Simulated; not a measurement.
# Al2BO6, PBE: a self-consistent calculation at fixed positions

Program: an electronic-structure code (development build), plane waves with its own PAW datasets. The cell is a crystal's, with a point defect. It was generated, and needn't be a real material.

## Input

Lengths are in Å, energies in eV and positions fractional. Keys for the starting density, mixing and convergence are left out.

```yaml
crystal:
  lattice:
    - [4.55067, -0.010078, -0.020729]
    - [-2.284063, 3.929996, 0.024263]
    - [-2.299521, 1.32983, 4.61959]
  atoms:
    - { symbol: Al, position: [0.012796, 0.015541, 0.021042] }
    - { symbol: Al, position: [0.479304, 0.503714, 0.484061] }
    - { symbol: B, position: [0.225992, 0.732073, 0.749955] }
    - { symbol: O, position: [0.956085, 0.750886, 0.769467] }
    - { symbol: O, position: [0.224712, 0.435314, 0.739058] }
    - { symbol: O, position: [0.570069, 0.074743, 0.751412] }
    - { symbol: O, position: [0.035529, 0.204601, 0.233198] }
    - { symbol: O, position: [0.73576, 0.551257, 0.242346] }
    - { symbol: O, position: [0.424611, 0.950425, 0.249852] }
kpoints:
  mp_grid: { grid: [5, 5, 4], shift: [0.0, 0.5, 0.0] }
magnetization:
  spin_polarized: true
scf:
  occupations: { method: fermi_dirac, width: 0.0323 }
hamiltonian:
  pseudopotentials: { kind: paw }
  xc: pbe
total_charge: -1
basis:
  ecutwfc: 420
```

## Result

- Free energy: -4630.5565 eV per cell, -514.5063 eV per atom (its zero depends on the PAW datasets)
- Energy extrapolated to zero smearing: -4630.5527 eV per cell
- Valence electrons: 46
- k-points at the start of the run: 51
- Spin: collinear
- Total spin moment of the cell: about 2.0 μB

Electrons near each atom are the smooth valence density's integral over a sphere (radii in Å: Al 1.40, B 1.15, O 0.95). The spheres may overlap, only waves up to 11 Å⁻¹ are summed, and the values aren't ionic charges. The spin moments are the program's own, from other spheres that don't overlap.

| Atom | Electrons | Spin moment, μB |
|---|---|---|
| Al 1 | 4.41 | 0.00 |
| Al 2 | 3.00 | 0.00 |
| B 3 | 5.06 | 0.00 |
| O 4 | 5.98 | 0.02 |
| O 5 | 5.98 | 0.02 |
| O 6 | 5.84 | 0.05 |
| O 7 | 5.72 | 0.43 |
| O 8 | 5.57 | 0.63 |
| O 9 | 5.63 | 0.55 |

Long-wave Fourier components of the smooth valence density, as its integral over the cell times exp(-iG·r), in electrons:

| h k l | d, Å | Re | Im |
|---|---|---|---|
| 0 0 1 | 4.604 | 1.20 | 1.60 |
| 1 -1 -1 | 3.804 | 1.30 | 2.94 |
| 1 0 0 | 3.775 | 1.39 | -1.58 |
| 0 1 0 | 3.768 | 1.22 | 0.49 |
| 0 1 1 | 3.423 | -2.08 | -1.46 |
| 1 0 -1 | 3.422 | -1.94 | -0.55 |
| 1 -1 0 | 3.408 | -2.83 | -0.99 |
| 1 -1 -2 | 2.613 | 1.77 | 1.48 |
| 1 0 1 | 2.588 | 4.43 | 1.45 |
| 0 1 -1 | 2.583 | 3.40 | 1.61 |
| 0 0 2 | 2.302 | -22.0 | -0.69 |
| 2 -1 -1 | 2.275 | -10.1 | -0.29 |
| 1 -2 -1 | 2.273 | -11.3 | 0.84 |
| 0 1 2 | 2.267 | -2.50 | 0.39 |

This state isn't known to be the ground state.
